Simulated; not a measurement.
# Y7Bi7, PBE: a self-consistent calculation at fixed positions

Program: an electronic-structure code (development build), plane waves with its own PAW datasets. The cell is a slab in vacuum. It was generated, and needn't be a real material.

## Input

Lengths are in Å, energies in eV and positions fractional. Keys for the starting density, mixing and convergence are left out.

```yaml
crystal:
  lattice:
    - [6.148668, 0.0, 0.0]
    - [0.073398, -4.39763, 0.0]
    - [0.0, 0.0, 28.214654]
  atoms:
    - { symbol: "Y", position: [0.256126, 0.203861, 0.03573] }
    - { symbol: "Y", position: [0.765116, 0.781385, 0.119657] }
    - { symbol: "Y", position: [0.266716, 0.222953, 0.192906] }
    - { symbol: "Y", position: [0.787281, 0.638339, 0.274245] }
    - { symbol: "Y", position: [0.186535, 0.057588, 0.365982] }
    - { symbol: "Y", position: [0.755977, 0.553912, 0.427635] }
    - { symbol: "Y", position: [0.1993, 0.037213, 0.517592] }
    - { symbol: Bi, position: [0.774562, 0.278801, 0.03194] }
    - { symbol: Bi, position: [0.239673, 0.616574, 0.119119] }
    - { symbol: Bi, position: [0.713638, 0.145819, 0.198439] }
    - { symbol: Bi, position: [0.197584, 0.728398, 0.271637] }
    - { symbol: Bi, position: [0.772102, 0.105288, 0.352122] }
    - { symbol: Bi, position: [0.16088, 0.646367, 0.440136] }
    - { symbol: Bi, position: [0.745335, 0.071899, 0.513836] }
kpoints:
  mp_grid: { grid: [3, 4, 1], shift: [0.0, 0.5, 0.0] }
magnetization:
  spin_polarized: false
scf:
  occupations: { method: fermi_dirac }
  lower_state_search: "off"
hamiltonian:
  pseudopotentials: { kind: paw }
  xc: pbe
basis:
  ecutwfc: 420
```

## Result

- Free energy: -113719.1462 eV per cell, -8122.7962 eV per atom (its zero depends on the PAW datasets)
- Energy extrapolated to zero smearing: -113719.0745 eV per cell
- Valence electrons: 182
- k-points at the start of the run: 6
- Spin: not polarised

Electrons near each atom are the smooth valence density's integral over a sphere (radii in Å: Y 1.40, Bi 1.40). The spheres may overlap, only waves up to 11 Å⁻¹ are summed, and the values aren't ionic charges.

| Atom | Electrons |
|---|---|
| Y 1 | 8.78 |
| Y 2 | 8.87 |
| Y 3 | 8.98 |
| Y 4 | 9.03 |
| Y 5 | 9.05 |
| Y 6 | 9.02 |
| Y 7 | 8.89 |
| Bi 8 | 12.95 |
| Bi 9 | 13.14 |
| Bi 10 | 13.19 |
| Bi 11 | 13.17 |
| Bi 12 | 13.23 |
| Bi 13 | 13.29 |
| Bi 14 | 12.99 |

Long-wave Fourier components of the smooth valence density, as the integral over the cell of the density times exp(-iG·r), in electrons:

| h k l | d, Å | Re | Im |
|---|---|---|---|
| 0 0 1 | 28.215 | -16.5 | -101 |
| 0 0 2 | 14.107 | 17.4 | -6.03 |
| 0 0 3 | 9.405 | -15.9 | -24.6 |
| 0 0 4 | 7.054 | 15.7 | -5.71 |
| 1 0 0 | 6.148 | 20.3 | 7.52 |
| 1 0 1 | 6.007 | -9.88 | -12.5 |
| 1 0 -1 | 6.007 | -13.1 | 7.91 |
| 0 0 5 | 5.643 | -4.27 | -8.43 |
| 1 0 2 | 5.636 | 1.76 | 14.1 |
| 1 0 -2 | 5.636 | 8.49 | -7.75 |
| 1 0 3 | 5.146 | 1.85 | -0.69 |
| 1 0 -3 | 5.146 | 8.11 | 12.2 |
| 0 0 6 | 4.702 | 10.5 | -15.3 |
| 1 0 4 | 4.635 | 5.94 | 1.17 |

This state isn't known to be the ground state.
